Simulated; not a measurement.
# Sn2O4Fe2Pt2, PBE: a self-consistent calculation at fixed positions

Program: an electronic-structure code (development build), plane waves with its own PAW datasets. The cell is a stack of two films. It was generated, and needn't be a real material.

## Input

Lengths are in Å, energies in eV and positions fractional. Keys for the starting density, mixing and convergence are left out.

```yaml
crystal:
  lattice:
    - [3.371625, 0.051293, -0.034506]
    - [-0.063935, -4.372963, 0.154978]
    - [-0.095094, -0.342655, 9.554125]
  atoms:
    - { symbol: Sn, position: [0.335458, 0.677575, 0.048793] }
    - { symbol: Sn, position: [0.921853, 0.166659, 0.296949] }
    - { symbol: O, position: [0.432366, 0.950055, 0.210428] }
    - { symbol: O, position: [0.905492, 0.510692, 0.113767] }
    - { symbol: O, position: [0.37516, 0.32294, 0.389277] }
    - { symbol: O, position: [0.916922, 0.840992, 0.478836] }
    - { symbol: Fe, position: [0.431241, 0.851094, 0.653293] }
    - { symbol: Fe, position: [0.412869, 0.379694, 0.864679] }
    - { symbol: Pt, position: [0.949521, 0.470011, 0.635372] }
    - { symbol: Pt, position: [0.948974, 0.928147, 0.868439] }
kpoints:
  mp_grid: { grid: [5, 4, 2], shift: [0.0, 0.5, 0.5] }
magnetization:
  spin_polarized: false
scf:
  occupations: { method: fermi_dirac }
  lower_state_search: "off"
hamiltonian:
  pseudopotentials: { kind: paw }
  xc: pbe
basis:
  ecutwfc: 420
```

## Result

- Free energy: -48314.6758 eV per cell, -4831.4676 eV per atom (its zero depends on the PAW datasets)
- Energy extrapolated to zero smearing: -48314.4324 eV per cell
- Valence electrons: 120
- k-points at the start of the run: 20
- Spin: not polarised

Electrons near each atom are the smooth valence density's integral over a sphere (radii in Å: Sn 1.40, O 0.95, Fe 1.40, Pt 1.40). The spheres may overlap, only waves up to 11 Å⁻¹ are summed, and the values aren't ionic charges.

| Atom | Electrons |
|---|---|
| Sn 1 | 13.52 |
| Sn 2 | 12.59 |
| O 3 | 5.72 |
| O 4 | 5.91 |
| O 5 | 5.66 |
| O 6 | 5.51 |
| Fe 7 | 15.56 |
| Fe 8 | 15.70 |
| Pt 9 | 16.88 |
| Pt 10 | 17.13 |

Long-wave Fourier components of the smooth valence density, as its integral over the cell times exp(-iG·r), in electrons:

| h k l | d, Å | Re | Im |
|---|---|---|---|
| 0 0 1 | 9.535 | 5.89 | 19.1 |
| 0 0 2 | 4.767 | -7.58 | -0.25 |
| 0 1 0 | 4.363 | -2.14 | 7.15 |
| 0 1 1 | 4.078 | -13.5 | -0.86 |
| 0 1 -1 | 3.865 | 7.11 | 9.87 |
| 1 0 0 | 3.370 | 4.72 | -7.88 |
| 0 1 2 | 3.338 | 12.8 | 24.6 |
| 1 0 -1 | 3.196 | -9.12 | -4.70 |
| 0 0 3 | 3.178 | 6.35 | 15.0 |
| 1 0 1 | 3.159 | -3.01 | -10.2 |
| 0 1 -2 | 3.111 | -31.5 | -0.09 |
| 1 0 -2 | 2.776 | 1.09 | -5.58 |
| 1 0 2 | 2.728 | 0.54 | -1.05 |
| 1 -1 0 | 2.705 | -2.50 | 7.81 |

This state isn't known to be the ground state.
